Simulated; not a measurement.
# Ru3LuB2, r2SCAN: a self-consistent calculation at fixed positions

Program: an electronic-structure code (development build), plane waves with its own PAW datasets. The cell is strained, with displaced atoms. It was generated, and needn't be a real material.

## Input

Lengths are in Å, energies in eV and positions fractional. Keys for the starting density, mixing and convergence are left out.

```yaml
crystal:
  lattice:
    - [2.752714, 4.638762, -0.022233]
    - [-2.542984, 4.517674, -0.095278]
    - [0.040505, -0.037621, 2.850321]
  atoms:
    - { symbol: Ru, position: [0.499732, 0.496088, 0.473267] }
    - { symbol: Ru, position: [0.528328, 0.99468, 0.46142] }
    - { symbol: Ru, position: [0.025654, 0.486915, 0.46318] }
    - { symbol: Lu, position: [0.014635, 0.005317, 0.974966] }
    - { symbol: B, position: [0.365274, 0.331713, 0.006586] }
    - { symbol: B, position: [0.666761, 0.660383, 0.967262] }
kpoints:
  mp_grid: { grid: [4, 4, 6], shift: [0.5, 0.0, 0.5] }
magnetization:
  spin_polarized: false
scf:
  occupations: { method: fermi_dirac, width: 0.0294 }
  lower_state_search: "off"
hamiltonian:
  pseudopotentials: { kind: paw }
  xc: r2scan
basis:
  ecutwfc: 500
```

## Result

- Free energy: -32730.4722 eV per cell, -5455.0787 eV per atom (its zero depends on the PAW datasets)
- Energy extrapolated to zero smearing: -32730.4674 eV per cell
- Valence electrons: 79
- k-points at the start of the run: 48
- Spin: not polarised

Electrons near each atom are the smooth valence density's integral over a sphere (radii in Å: Ru 1.40, Lu 1.40, B 1.15). The spheres may overlap, only waves up to 11 Å⁻¹ are summed, and the values aren't ionic charges.

| Atom | Electrons |
|---|---|
| Ru 1 | 16.18 |
| Ru 2 | 16.02 |
| Ru 3 | 15.82 |
| Lu 4 | 23.14 |
| B 5 | 3.87 |
| B 6 | 3.50 |

Long-wave Fourier components of the smooth valence density, as its integral over the cell times exp(-iG·r), in electrons:

| h k l | d, Å | Re | Im |
|---|---|---|---|
| 1 0 0 | 4.674 | 5.51 | -1.49 |
| 1 1 0 | 4.573 | 6.36 | 0.72 |
| 0 1 0 | 4.490 | 5.90 | -1.69 |
| 0 0 1 | 2.849 | -7.97 | -3.09 |
| 2 1 0 | 2.696 | 8.91 | -4.80 |
| 1 -1 0 | 2.645 | 9.87 | 2.48 |
| 1 2 0 | 2.590 | 9.16 | -2.08 |
| 1 1 -1 | 2.448 | 20.3 | -8.25 |
| 0 1 -1 | 2.448 | 21.7 | -3.48 |
| 1 0 1 | 2.445 | 21.3 | 2.29 |
| 1 0 -1 | 2.420 | 21.0 | -5.00 |
| 1 1 1 | 2.389 | 21.7 | 0.92 |
| 0 1 1 | 2.365 | 20.6 | 3.38 |
| 2 0 0 | 2.337 | 34.7 | -7.34 |

This state isn't known to be the ground state.
